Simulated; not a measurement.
# Li4In4S12K4N4C4, r2SCAN: a self-consistent calculation at fixed positions

Program: an electronic-structure code (development build), plane waves with its own PAW datasets. The cell is a stack of two films. It was generated, and needn't be a real material.

## Input

Lengths are in Å, energies in eV and positions fractional. Keys for the starting density, mixing and convergence are left out.

```yaml
crystal:
  lattice:
    - [8.083638, -0.145733, -0.074336]
    - [-0.122228, 6.650904, -0.083195]
    - [-0.136818, -0.182569, 14.900003]
  atoms:
    - { symbol: Li, position: [0.003227, 0.129376, 0.166928] }
    - { symbol: Li, position: [0.730543, 0.141072, 0.4095] }
    - { symbol: Li, position: [0.230286, 0.632382, 0.081273] }
    - { symbol: Li, position: [0.506657, 0.633825, 0.32324] }
    - { symbol: In, position: [0.991181, 0.619755, 0.323543] }
    - { symbol: In, position: [0.741302, 0.618644, 0.086833] }
    - { symbol: In, position: [0.240255, 0.120422, 0.405234] }
    - { symbol: In, position: [0.484514, 0.11699, 0.161873] }
    - { symbol: S, position: [0.738248, 0.743786, 0.405958] }
    - { symbol: S, position: [0.988281, 0.733677, 0.160415] }
    - { symbol: S, position: [0.485745, 0.242949, 0.321616] }
    - { symbol: S, position: [0.24457, 0.237301, 0.078681] }
    - { symbol: S, position: [0.992296, 0.233363, 0.326477] }
    - { symbol: S, position: [0.746244, 0.237599, 0.081717] }
    - { symbol: S, position: [0.247472, 0.741887, 0.405556] }
    - { symbol: S, position: [0.487089, 0.733523, 0.160343] }
    - { symbol: K, position: [0.792133, 0.464786, 0.836903] }
    - { symbol: K, position: [0.29794, 0.948161, 0.645609] }
    - { symbol: K, position: [0.791654, 0.951513, 0.645842] }
    - { symbol: K, position: [0.290602, 0.458386, 0.839046] }
    - { symbol: "N", position: [0.041535, 0.098675, 0.779524] }
    - { symbol: "N", position: [0.046228, 0.615188, 0.705956] }
    - { symbol: "N", position: [0.548034, 0.80376, 0.78067] }
    - { symbol: "N", position: [0.548326, 0.301555, 0.706973] }
    - { symbol: C, position: [0.041856, 0.987996, 0.837415] }
    - { symbol: C, position: [0.047029, 0.482666, 0.644046] }
    - { symbol: C, position: [0.547454, 0.921814, 0.839925] }
    - { symbol: C, position: [0.54914, 0.431959, 0.650905] }
    - { symbol: S, position: [0.04486, 0.80164, 0.915747] }
    - { symbol: S, position: [0.044059, 0.29889, 0.567922] }
    - { symbol: S, position: [0.546873, 0.111439, 0.921644] }
    - { symbol: S, position: [0.55066, 0.614962, 0.569054] }
kpoints:
  mp_grid: { grid: [3, 3, 2], shift: [0.5, 0.5, 0.5] }
magnetization:
  spin_polarized: false
scf:
  occupations: { method: fermi_dirac, width: 0.0182 }
  lower_state_search: "off"
hamiltonian:
  pseudopotentials: { kind: paw }
  xc: r2scan
basis:
  ecutwfc: 500
```

## Result

- Free energy: -42871.7955 eV per cell, -1339.7436 eV per atom (its zero depends on the PAW datasets)
- Energy extrapolated to zero smearing: -42871.7955 eV per cell
- Valence electrons: 208
- k-points at the start of the run: 9
- Spin: not polarised

Electrons near each atom are the smooth valence density's integral over a sphere (radii in Å: Li 1.40, In 1.40, S 1.32, K 1.40, N 1.02, C 1.06). The spheres may overlap, only waves up to 11 Å⁻¹ are summed, and the values aren't ionic charges.

| Atom | Electrons |
|---|---|
| Li 1 | 2.68 |
| Li 2 | 2.52 |
| Li 3 | 2.62 |
| Li 4 | 2.76 |
| In 5 | 11.37 |
| In 6 | 11.41 |
| In 7 | 11.37 |
| In 8 | 11.42 |
| S 9 | 5.26 |
| S 10 | 5.38 |
| S 11 | 5.34 |
| S 12 | 5.27 |
| S 13 | 5.33 |
| S 14 | 5.25 |
| S 15 | 5.27 |
| S 16 | 5.32 |
| K 17 | 7.81 |
| K 18 | 7.80 |
| K 19 | 7.81 |
| K 20 | 7.80 |
| N 21 | 5.37 |
| N 22 | 5.10 |
| N 23 | 5.34 |
| N 24 | 5.21 |
| C 25 | 4.81 |
| C 26 | 4.50 |
| C 27 | 4.74 |
| C 28 | 4.53 |
| S 29 | 5.51 |
| S 30 | 5.63 |
| S 31 | 5.49 |
| S 32 | 5.46 |

Long-wave Fourier components of the smooth valence density, as its integral over the cell times exp(-iG·r), in electrons:

| h k l | d, Å | Re | Im |
|---|---|---|---|
| 0 0 1 | 14.895 | -0.08 | -5.06 |
| 1 0 0 | 8.079 | -0.23 | 0.09 |
| 0 0 2 | 7.447 | -25.2 | -2.89 |
| 1 0 -1 | 7.159 | -7.76 | 13.8 |
| 1 0 1 | 7.045 | -10.6 | 13.0 |
| 0 1 0 | 6.646 | 0.22 | 1.62 |
| 0 1 -1 | 6.127 | -2.21 | -0.43 |
| 0 1 1 | 6.013 | -4.50 | -0.28 |
| 1 0 -2 | 5.528 | -14.9 | -14.3 |
| 1 0 2 | 5.424 | 12.3 | 14.9 |
| 1 -1 0 | 5.228 | 1.20 | -23.0 |
| 1 1 0 | 5.042 | -23.2 | -3.37 |
| 0 1 -2 | 5.022 | 0.33 | -1.01 |
| 0 0 3 | 4.965 | 2.32 | -27.8 |

This state isn't known to be the ground state.
